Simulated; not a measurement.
# Ag2GeS4, r2SCAN: a self-consistent calculation at fixed positions

Program: an electronic-structure code (development build), plane waves with its own PAW datasets. The cell is a slab in vacuum. It was generated, and needn't be a real material.

## Input

Lengths are in Å, energies in eV and positions fractional. Keys for the starting density, mixing and convergence are left out.

```yaml
crystal:
  lattice:
    - [6.45968, 0.0, 0.0]
    - [2.216029, -4.89843, 0.0]
    - [0.0, 0.0, 20.28542428]
  atoms:
    - { symbol: Ag, position: [0.810213, 0.113845, 0.55383198] }
    - { symbol: Ag, position: [0.196088, 0.40367, 0.49824209] }
    - { symbol: Ge, position: [0.600461, 0.709416, 0.43981456] }
    - { symbol: S, position: [0.276746, 0.693645, 0.41037251] }
    - { symbol: S, position: [0.887224, 0.312054, 0.44614802] }
    - { symbol: S, position: [0.501755, 0.938343, 0.5361046] }
    - { symbol: S, position: [0.151045, 0.664755, 0.58962749] }
kpoints:
  mp_grid: { grid: [3, 4, 1], shift: [0.5, 0.5, 0.0] }
magnetization:
  spin_polarized: false
scf:
  occupations: { method: fermi_dirac }
hamiltonian:
  pseudopotentials: { kind: paw }
  xc: r2scan
basis:
  ecutwfc: 500
efield:
  axis: 3
  dipole_correction: true
```

## Result

- Free energy: -23131.5701 eV per cell, -3304.5100 eV per atom (its zero depends on the PAW datasets)
- Energy extrapolated to zero smearing: -23131.4362 eV per cell
- Valence electrons: 76
- k-points at the start of the run: 6
- Spin: not polarised

Electrons near each atom are the smooth valence density's integral over a sphere (radii in Å: Ag 1.40, Ge 1.40, S 1.32). The spheres may overlap, only waves up to 11 Å⁻¹ are summed, and the values aren't ionic charges.

| Atom | Electrons |
|---|---|
| Ag 1 | 17.89 |
| Ag 2 | 18.14 |
| Ge 3 | 13.13 |
| S 4 | 5.20 |
| S 5 | 5.32 |
| S 6 | 5.22 |
| S 7 | 5.12 |

Long-wave Fourier components of the smooth valence density, as its integral over the cell times exp(-iG·r), in electrons:

| h k l | d, Å | Re | Im |
|---|---|---|---|
| 0 0 1 | 20.285 | -70.6 | 0.29 |
| 0 0 2 | 10.143 | 56.2 | -0.78 |
| 0 0 3 | 6.762 | -37.2 | 1.52 |
| 1 0 0 | 5.885 | 2.76 | 1.36 |
| 1 0 1 | 5.652 | -4.74 | 4.04 |
| 1 0 -1 | 5.652 | -0.59 | -6.47 |
| 1 0 2 | 5.090 | 6.34 | -8.73 |
| 1 0 -2 | 5.090 | -1.35 | 9.59 |
| 0 0 4 | 5.071 | 18.5 | -2.42 |
| 0 1 0 | 4.898 | -5.47 | -2.70 |
| 1 1 0 | 4.882 | 0.42 | 4.90 |
| 0 1 1 | 4.762 | 11.2 | 10.2 |
| 0 1 -1 | 4.762 | -0.58 | -2.33 |
| 1 1 1 | 4.747 | -7.97 | -1.16 |

This state isn't known to be the ground state.
